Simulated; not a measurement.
# Ba2Pt2Sb2, RPBE: a self-consistent calculation at fixed positions

Program: an electronic-structure code (development build), plane waves with its own PAW datasets. The cell is a known structure type with other elements put in, then strained and with its atoms displaced. It was generated, and needn't be a real material.

## Input

Lengths are in Å, energies in eV and positions fractional. Keys for the starting density, mixing and convergence are left out.

```yaml
crystal:
  lattice:
    - [2.449783, 3.980046, 0.015711]
    - [-2.314923, 3.902185, 0.062661]
    - [-0.092072, 0.088736, 9.388293]
  atoms:
    - { symbol: Ba, position: [0.002735, 0.009684, 0.999457] }
    - { symbol: Ba, position: [0.000713, 0.00842, 0.500406] }
    - { symbol: Pt, position: [0.354527, 0.326195, 0.251001] }
    - { symbol: Pt, position: [0.659308, 0.66005, 0.757416] }
    - { symbol: Sb, position: [0.329963, 0.332586, 0.753995] }
    - { symbol: Sb, position: [0.665996, 0.664819, 0.245685] }
kpoints:
  mp_grid: { grid: [4, 5, 2], shift: [0.0, 0.5, 0.0] }
magnetization:
  spin_polarized: false
scf:
  occupations: { method: fermi_dirac }
  lower_state_search: "off"
hamiltonian:
  pseudopotentials: { kind: paw }
  xc: rpbe
basis:
  ecutwfc: 420
```

## Result

- Free energy: -49983.7078 eV per cell, -8330.6180 eV per atom (its zero depends on the PAW datasets)
- Energy extrapolated to zero smearing: -49983.6209 eV per cell
- Valence electrons: 86
- k-points at the start of the run: 22
- Spin: not polarised

Electrons near each atom are the smooth valence density's integral over a sphere (radii in Å: Ba 1.40, Pt 1.40, Sb 1.40). The spheres may overlap, only waves up to 11 Å⁻¹ are summed, and the values aren't ionic charges.

| Atom | Electrons |
|---|---|
| Ba 1 | 7.39 |
| Ba 2 | 7.38 |
| Pt 3 | 16.99 |
| Pt 4 | 16.98 |
| Sb 5 | 13.24 |
| Sb 6 | 13.25 |

Long-wave Fourier components of the smooth valence density, as its integral over the cell times exp(-iG·r), in electrons:

| h k l | d, Å | Re | Im |
|---|---|---|---|
| 0 0 1 | 9.386 | 1.43 | 0.04 |
| 0 0 2 | 4.693 | -40.3 | 1.51 |
| 1 0 0 | 4.138 | -15.9 | 0.43 |
| 0 1 0 | 4.016 | -14.0 | -1.28 |
| 1 1 0 | 3.939 | -11.9 | -0.92 |
| 1 0 -1 | 3.796 | 2.42 | -0.66 |
| 1 0 1 | 3.776 | -3.50 | 1.73 |
| 0 1 1 | 3.729 | -4.90 | -0.22 |
| 1 1 1 | 3.658 | 4.87 | -1.08 |
| 0 1 -1 | 3.656 | 3.75 | 1.34 |
| 1 1 -1 | 3.607 | -5.79 | -0.39 |
| 0 0 3 | 3.128 | -2.76 | 0.17 |
| 1 0 -2 | 3.114 | 29.1 | 0.12 |
| 0 1 2 | 3.093 | 27.5 | -0.39 |

This state isn't known to be the ground state.
